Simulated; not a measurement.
# YI, PBE: a self-consistent calculation at fixed positions

Program: an electronic-structure code (development build), plane waves with its own PAW datasets. The cell is a known structure type with other elements put in, at an estimated volume. It was generated, and needn't be a real material.

## Input

Lengths are in Å, energies in eV and positions fractional. Keys for the starting density, mixing and convergence are left out.

```yaml
crystal:
  lattice:
    - [0.0, 3.230814, 3.230814]
    - [3.230814, 0.0, 3.230814]
    - [3.230814, 3.230814, 0.0]
  atoms:
    - { symbol: "Y", position: [0.0, 0.0, 0.0] }
    - { symbol: I, position: [0.5, 0.5, 0.5] }
kpoints:
  mp_grid: { grid: [5, 5, 5], shift: [0.0, 0.0, 0.0] }
magnetization:
  spin_polarized: false
scf:
  occupations: { method: gaussian, width: 0.0524 }
  lower_state_search: "off"
hamiltonian:
  pseudopotentials: { kind: paw }
  xc: pbe
basis:
  ecutwfc: 420
```

## Result

- Free energy: -11362.3235 eV per cell, -5681.1618 eV per atom (its zero depends on the PAW datasets)
- Energy extrapolated to zero smearing: -11362.3225 eV per cell
- Valence electrons: 28
- k-points at the start of the run: 10
- Spin: not polarised

Electrons near each atom are the smooth valence density's integral over a sphere (radii in Å: Y 1.40, I 1.40). The spheres may overlap, only waves up to 11 Å⁻¹ are summed, and the values aren't ionic charges.

| Atom | Electrons |
|---|---|
| Y 1 | 8.84 |
| I 2 | 15.14 |

Long-wave Fourier components of the smooth valence density, as its integral over the cell times exp(-iG·r), in electrons:

| h k l | d, Å | Re | Im |
|---|---|---|---|
| 0 1 0 | 3.731 | -5.37 | 0.00 |
| 1 0 0 | 3.731 | -5.37 | 0.00 |
| 1 1 1 | 3.731 | -5.37 | 0.00 |
| 0 0 1 | 3.731 | -5.37 | 0.00 |
| 0 1 1 | 3.231 | 16.3 | 0.00 |
| 1 0 1 | 3.231 | 16.3 | 0.00 |
| 1 1 0 | 3.231 | 16.3 | 0.00 |
| 0 1 -1 | 2.284 | 11.3 | 0.00 |
| 1 0 -1 | 2.284 | 11.3 | 0.00 |
| 1 1 2 | 2.284 | 11.3 | 0.00 |
| 1 2 1 | 2.284 | 11.3 | 0.00 |
| 1 -1 0 | 2.284 | 11.3 | 0.00 |
| 2 1 1 | 2.284 | 11.3 | 0.00 |
| 0 1 2 | 1.948 | -3.51 | 0.00 |

This state isn't known to be the ground state.
